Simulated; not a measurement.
# Mg6Rb2Hf2Ag2, a composed functional +U: a self-consistent calculation at fixed positions

Program: an electronic-structure code (development build), plane waves with its own PAW datasets. The cell is a known structure type with other elements put in, at an estimated volume. It was generated, and needn't be a real material.

## Input

Lengths are in Å, energies in eV and positions fractional. Keys for the starting density, mixing and convergence are left out.

```yaml
crystal:
  lattice:
    - [7.990862, 0.0, 0.0]
    - [0.0, 3.745075, 0.0]
    - [-3.535267, 0.0, 8.983994]
  atoms:
    - { symbol: Mg, position: [0.09686, 0.75, 0.86516] }
    - { symbol: Mg, position: [0.90314, 0.25, 0.13484] }
    - { symbol: Rb, position: [0.74309, 0.25, 0.71155] }
    - { symbol: Rb, position: [0.25691, 0.75, 0.28845] }
    - { symbol: Mg, position: [0.45401, 0.25, 0.1274] }
    - { symbol: Mg, position: [0.54599, 0.75, 0.8726] }
    - { symbol: Hf, position: [0.69567, 0.75, 0.16492] }
    - { symbol: Hf, position: [0.30433, 0.25, 0.83508] }
    - { symbol: Mg, position: [0.73584, 0.75, 0.4349] }
    - { symbol: Mg, position: [0.26416, 0.25, 0.5651] }
    - { symbol: Ag, position: [0.07244, 0.75, 0.60204] }
    - { symbol: Ag, position: [0.92756, 0.25, 0.39796] }
kpoints:
  mp_grid: { grid: [3, 5, 2], shift: [0.5, 0.5, 0.0] }
magnetization:
  spin_polarized: false
scf:
  occupations: { method: fermi_dirac, width: 0.0151 }
  lower_state_search: "off"
hamiltonian:
  pseudopotentials: { kind: paw }
  xc: { exchange: pbe, correlation: pbe }
  hubbard:
    projectors: all-electron-ortho-atomic
    sites: [{ species: Ag, l: d, u_eff: 6.49 }]
basis:
  ecutwfc: 420
```

## Result

- Free energy: -64688.6894 eV per cell, -5390.7241 eV per atom (its zero depends on the PAW datasets)
- Energy extrapolated to zero smearing: -64688.6845 eV per cell
- Valence electrons: 168
- k-points at the start of the run: 12
- Spin: not polarised

Electrons near each atom are the smooth valence density's integral over a sphere (radii in Å: Mg 1.40, Rb 1.40, Hf 1.40, Ag 1.40). The spheres may overlap, only waves up to 11 Å⁻¹ are summed, and the values aren't ionic charges.

| Atom | Electrons |
|---|---|
| Mg 1 | 9.23 |
| Mg 2 | 9.23 |
| Rb 3 | 7.55 |
| Rb 4 | 7.55 |
| Mg 5 | 9.26 |
| Mg 6 | 9.26 |
| Hf 7 | 24.26 |
| Hf 8 | 24.26 |
| Mg 9 | 9.32 |
| Mg 10 | 9.32 |
| Ag 11 | 18.45 |
| Ag 12 | 18.45 |

Eigenvalues of the Hubbard occupation matrices (for one spin):

- Ag 11 4d: 0.98 0.99 0.99 0.99 0.99
- Ag 12 4d: 0.98 0.99 0.99 0.99 0.99

Long-wave Fourier components of the smooth valence density, as its integral over the cell times exp(-iG·r), in electrons:

| h k l | d, Å | Re | Im |
|---|---|---|---|
| 0 0 1 | 8.984 | 0.75 | 0.00 |
| 1 0 0 | 7.436 | 10.7 | 0.00 |
| 1 0 -1 | 7.159 | -79.1 | 0.00 |
| 1 0 1 | 4.912 | 11.1 | 0.00 |
| 1 0 -2 | 4.677 | -7.28 | 0.00 |
| 0 0 2 | 4.492 | -13.5 | 0.00 |
| 2 0 -1 | 3.990 | -10.2 | 0.00 |
| 2 0 0 | 3.718 | -19.9 | 0.00 |
| 2 0 -2 | 3.579 | 35.3 | 0.00 |
| 0 1 1 | 3.457 | 9.53 | 0.00 |
| 0 1 -1 | 3.457 | -9.53 | 0.00 |
| 1 1 0 | 3.345 | -24.0 | 0.00 |
| 1 -1 0 | 3.345 | 24.0 | 0.00 |
| 1 0 2 | 3.341 | 28.3 | 0.00 |

This state isn't known to be the ground state.
